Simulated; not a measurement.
# Er2Ni2Si4, PBE: a self-consistent calculation at fixed positions

Program: an electronic-structure code (development build), plane waves with its own PAW datasets. The cell is strained, with displaced atoms. It was generated, and needn't be a real material.

## Input

Lengths are in Å, energies in eV and positions fractional. Keys for the starting density, mixing and convergence are left out.

```yaml
crystal:
  lattice:
    - [3.82722, -0.050301, 0.04806]
    - [2.018887, -8.07455, -0.02778]
    - [-0.047933, -0.024689, -3.852218]
  atoms:
    - { symbol: Er, position: [0.096686, 0.796078, 0.75128] }
    - { symbol: Er, position: [0.853963, 0.216743, 0.257276] }
    - { symbol: Ni, position: [0.288077, 0.361603, 0.721741] }
    - { symbol: Ni, position: [0.65053, 0.638121, 0.250713] }
    - { symbol: Si, position: [0.467057, 0.069705, 0.749456] }
    - { symbol: Si, position: [0.50029, 0.929853, 0.23202] }
    - { symbol: Si, position: [0.711642, 0.512017, 0.800974] }
    - { symbol: Si, position: [0.302532, 0.506928, 0.25937] }
kpoints:
  mp_grid: { grid: [5, 3, 5], shift: [0.5, 0.5, 0.5] }
magnetization:
  spin_polarized: false
scf:
  occupations: { method: fermi_dirac }
  lower_state_search: "off"
hamiltonian:
  pseudopotentials: { kind: paw }
  xc: pbe
basis:
  ecutwfc: 420
```

## Result

- Free energy: -38398.8539 eV per cell, -4799.8567 eV per atom (its zero depends on the PAW datasets)
- Energy extrapolated to zero smearing: -38398.3200 eV per cell
- Valence electrons: 96
- k-points at the start of the run: 38
- Spin: not polarised

Electrons near each atom are the smooth valence density's integral over a sphere (radii in Å: Er 1.40, Ni 1.38, Si 1.40). The spheres may overlap, only waves up to 11 Å⁻¹ are summed, and the values aren't ionic charges.

| Atom | Electrons |
|---|---|
| Er 1 | 20.20 |
| Er 2 | 20.16 |
| Ni 3 | 18.31 |
| Ni 4 | 18.68 |
| Si 5 | 3.82 |
| Si 6 | 3.83 |
| Si 7 | 4.24 |
| Si 8 | 4.47 |

Long-wave Fourier components of the smooth valence density, as its integral over the cell times exp(-iG·r), in electrons:

| h k l | d, Å | Re | Im |
|---|---|---|---|
| 0 1 0 | 8.047 | -12.8 | -0.02 |
| 0 2 0 | 4.023 | -28.5 | 1.95 |
| 0 0 1 | 3.851 | -2.65 | -0.31 |
| 1 1 0 | 3.744 | 13.1 | 0.31 |
| 1 0 0 | 3.700 | 6.69 | 0.96 |
| 0 1 1 | 3.492 | -6.06 | 4.43 |
| 0 1 -1 | 3.456 | 8.71 | 1.36 |
| 1 2 0 | 3.154 | 14.9 | 4.51 |
| 1 -1 0 | 3.076 | 10.6 | 2.09 |
| 0 2 1 | 2.801 | -36.4 | -0.92 |
| 0 2 -1 | 2.764 | 38.5 | -2.88 |
| 1 1 -1 | 2.714 | 37.0 | 4.46 |
| 1 0 -1 | 2.705 | -39.8 | -5.62 |
| 0 3 0 | 2.682 | 2.97 | 2.55 |

This state isn't known to be the ground state.
